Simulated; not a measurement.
# Cu4O8Ca7PdBr8, r2SCAN: a self-consistent calculation at fixed positions

Program: an electronic-structure code (development build), plane waves with its own PAW datasets. The cell is a crystal's, with a point defect. It was generated, and needn't be a real material.

## Input

Lengths are in Å, energies in eV and positions fractional. Keys for the starting density, mixing and convergence are left out.

```yaml
crystal:
  lattice:
    - [0.217311, 7.71851, 0.21431]
    - [7.736832, 0.217311, -0.188642]
    - [2.089991, -2.113999, -8.740498]
  atoms:
    - { symbol: Cu, position: [0.00234, 0.99193, 0.004241] }
    - { symbol: Cu, position: [0.998314, 0.498631, 0.000444] }
    - { symbol: Cu, position: [0.509436, 0.990027, 0.004231] }
    - { symbol: Cu, position: [0.500679, 0.5008, 0.997943] }
    - { symbol: O, position: [0.256027, 0.995734, 0.000111] }
    - { symbol: O, position: [0.253761, 0.501552, 0.004606] }
    - { symbol: O, position: [0.747369, 0.997982, 0.00613] }
    - { symbol: O, position: [0.749561, 0.495782, 0.004653] }
    - { symbol: O, position: [0.996758, 0.24338, 0.003953] }
    - { symbol: O, position: [0.002995, 0.748145, 0.002398] }
    - { symbol: O, position: [0.505819, 0.248308, 0.996934] }
    - { symbol: O, position: [0.498431, 0.741793, 0.991937] }
    - { symbol: Ca, position: [0.299831, 0.204599, 0.178661] }
    - { symbol: Ca, position: [0.290011, 0.707582, 0.175245] }
    - { symbol: Ca, position: [0.791546, 0.205124, 0.179393] }
    - { symbol: Ca, position: [0.789986, 0.708269, 0.185747] }
    - { symbol: Pd, position: [0.208262, 0.29921, 0.8186] }
    - { symbol: Ca, position: [0.210285, 0.794016, 0.818427] }
    - { symbol: Ca, position: [0.694095, 0.289859, 0.815073] }
    - { symbol: Ca, position: [0.705554, 0.788185, 0.81734] }
    - { symbol: Br, position: [0.914844, 0.082404, 0.663916] }
    - { symbol: Br, position: [0.917461, 0.592418, 0.657059] }
    - { symbol: Br, position: [0.402014, 0.087684, 0.659492] }
    - { symbol: Br, position: [0.416832, 0.580128, 0.660313] }
    - { symbol: Br, position: [0.589851, 0.412616, 0.343674] }
    - { symbol: Br, position: [0.582166, 0.916916, 0.33858] }
    - { symbol: Br, position: [0.082209, 0.408442, 0.348298] }
    - { symbol: Br, position: [0.084681, 0.92365, 0.346308] }
kpoints:
  mp_grid: { grid: [3, 3, 2], shift: [0.5, 0.5, 0.5] }
magnetization:
  spin_polarized: false
scf:
  occupations: { method: gaussian, width: 0.1188 }
  lower_state_search: "off"
hamiltonian:
  pseudopotentials: { kind: paw }
  xc: r2scan
total_charge: 1
basis:
  ecutwfc: 500
```

## Result

- Free energy: -73191.4199 eV per cell, -2613.9793 eV per atom (its zero depends on the PAW datasets)
- Energy extrapolated to zero smearing: -73191.3517 eV per cell
- Valence electrons: 267
- k-points at the start of the run: 9
- Spin: not polarised

Electrons near each atom are the smooth valence density's integral over a sphere (radii in Å: Cu 1.40, O 0.95, Ca 1.40, Pd 1.40, Br 1.40). The spheres may overlap, only waves up to 11 Å⁻¹ are summed, and the values aren't ionic charges.

| Atom | Electrons |
|---|---|
| Cu 1 | 19.09 |
| Cu 2 | 19.03 |
| Cu 3 | 19.22 |
| Cu 4 | 19.33 |
| O 5 | 5.66 |
| O 6 | 5.68 |
| O 7 | 5.73 |
| O 8 | 5.71 |
| O 9 | 5.66 |
| O 10 | 5.72 |
| O 11 | 5.66 |
| O 12 | 5.73 |
| Ca 13 | 8.44 |
| Ca 14 | 8.48 |
| Ca 15 | 8.49 |
| Ca 16 | 8.42 |
| Pd 17 | 16.78 |
| Ca 18 | 8.46 |
| Ca 19 | 8.43 |
| Ca 20 | 8.43 |
| Br 21 | 6.09 |
| Br 22 | 6.07 |
| Br 23 | 6.09 |
| Br 24 | 6.10 |
| Br 25 | 6.12 |
| Br 26 | 6.13 |
| Br 27 | 6.11 |
| Br 28 | 6.12 |

Long-wave Fourier components of the smooth valence density, as its integral over the cell times exp(-iG·r), in electrons:

| h k l | d, Å | Re | Im |
|---|---|---|---|
| 0 0 1 | 8.621 | 125 | 6.65 |
| 0 1 0 | 7.453 | -2.13 | -5.79 |
| 1 0 0 | 7.425 | 0.63 | -6.79 |
| 1 0 -1 | 6.574 | -8.91 | -3.05 |
| 0 1 1 | 6.566 | 5.22 | -4.64 |
| 1 1 0 | 5.618 | -6.57 | 0.96 |
| 1 -1 -1 | 5.175 | 4.84 | -3.81 |
| 0 1 -1 | 5.018 | -6.85 | 3.19 |
| 1 0 1 | 4.997 | 7.16 | -1.55 |
| 1 -1 0 | 4.963 | 6.64 | 4.05 |
| 1 1 -1 | 4.717 | -0.81 | 6.91 |
| 1 1 1 | 4.697 | -2.54 | -5.10 |
| 0 0 2 | 4.311 | 51.3 | 3.07 |
| 1 0 -2 | 4.263 | -5.80 | 4.62 |

This state isn't known to be the ground state.
